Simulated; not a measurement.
# RuSbSr2O6, PBE +U: a self-consistent calculation at fixed positions

Program: an electronic-structure code (development build), plane waves with its own PAW datasets. The cell is a known structure type with other elements put in, at an estimated volume. It was generated, and needn't be a real material.

## Input

Lengths are in Å, energies in eV and positions fractional. Keys for the starting density, mixing and convergence are left out.

```yaml
crystal:
  lattice:
    - [0.0, 4.03493089, 4.03493089]
    - [4.03493089, 0.0, 4.03493089]
    - [4.03493089, 4.03493089, 0.0]
  atoms:
    - { symbol: Ru, position: [0.0, 0.0, 0.0], spin: 2.0 }
    - { symbol: Sb, position: [0.5, 0.5, 0.5] }
    - { symbol: Sr, position: [0.25, 0.25, 0.25] }
    - { symbol: Sr, position: [0.75, 0.75, 0.75] }
    - { symbol: O, position: [0.745357362, 0.254642638, 0.254642638] }
    - { symbol: O, position: [0.254642638, 0.745357362, 0.745357362] }
    - { symbol: O, position: [0.254642638, 0.745357362, 0.254642638] }
    - { symbol: O, position: [0.745357362, 0.254642638, 0.745357362] }
    - { symbol: O, position: [0.254642638, 0.254642638, 0.745357362] }
    - { symbol: O, position: [0.745357362, 0.745357362, 0.254642638] }
kpoints:
  mp_grid: { grid: [4, 4, 4], shift: [0.0, 0.0, 0.0] }
magnetization:
  spin_polarized: true
scf:
  occupations: { method: gaussian, width: 0.0405 }
hamiltonian:
  pseudopotentials: { kind: paw }
  xc: pbe
  hubbard:
    sites: [{ species: Ru, l: d, u_eff: 3.42 }]
    projectors: all-electron-ortho-atomic
basis:
  ecutwfc: 420
```

## Result

- Free energy: -22857.3059 eV per cell, -2285.7306 eV per atom (its zero depends on the PAW datasets)
- Energy extrapolated to zero smearing: -22857.3059 eV per cell
- Valence electrons: 87
- k-points at the start of the run: 36 (the crystal's symmetry wasn't imposed)
- Spin: collinear
- Total spin moment of the cell: about 1.0 μB

Electrons near each atom are the smooth valence density's integral over a sphere (radii in Å: Ru 1.40, Sb 1.40, Sr 1.40, O 0.95). The spheres may overlap, only waves up to 11 Å⁻¹ are summed, and the values aren't ionic charges. The spin moments are the program's own, from other spheres that don't overlap.

| Atom | Electrons | Spin moment, μB |
|---|---|---|
| Ru 1 | 15.32 | 0.63 |
| Sb 2 | 14.00 | 0.00 |
| Sr 3 | 8.00 | 0.00 |
| Sr 4 | 8.00 | 0.00 |
| O 5 | 5.74 | 0.02 |
| O 6 | 5.74 | 0.02 |
| O 7 | 5.74 | 0.02 |
| O 8 | 5.74 | 0.02 |
| O 9 | 5.74 | 0.02 |
| O 10 | 5.74 | 0.02 |

Eigenvalues of the Hubbard occupation matrices (spin up; spin down):

- Ru 1 4d: 0.34 0.34 0.99 0.99 0.99; 0.22 0.32 0.32 0.99 0.99

Long-wave Fourier components of the smooth valence density, as its integral over the cell times exp(-iG·r), in electrons:

| h k l | d, Å | Re | Im |
|---|---|---|---|
| 0 0 1 | 4.659 | 0.21 | 0.00 |
| 0 1 0 | 4.659 | 0.21 | 0.00 |
| 1 0 0 | 4.659 | 0.24 | 0.00 |
| 1 1 1 | 4.659 | 0.21 | 0.00 |
| 0 1 1 | 4.035 | 20.3 | 0.00 |
| 1 0 1 | 4.035 | 20.3 | 0.00 |
| 1 1 0 | 4.035 | 20.3 | 0.00 |
| 0 1 -1 | 2.853 | 17.3 | 0.00 |
| 1 0 -1 | 2.853 | 17.4 | 0.00 |
| 1 1 2 | 2.853 | 17.3 | 0.00 |
| 1 2 1 | 2.853 | 17.3 | 0.00 |
| 1 -1 0 | 2.853 | 17.4 | 0.00 |
| 2 1 1 | 2.853 | 17.4 | 0.00 |
| 0 1 2 | 2.433 | 0.64 | 0.00 |

This state isn't known to be the ground state.
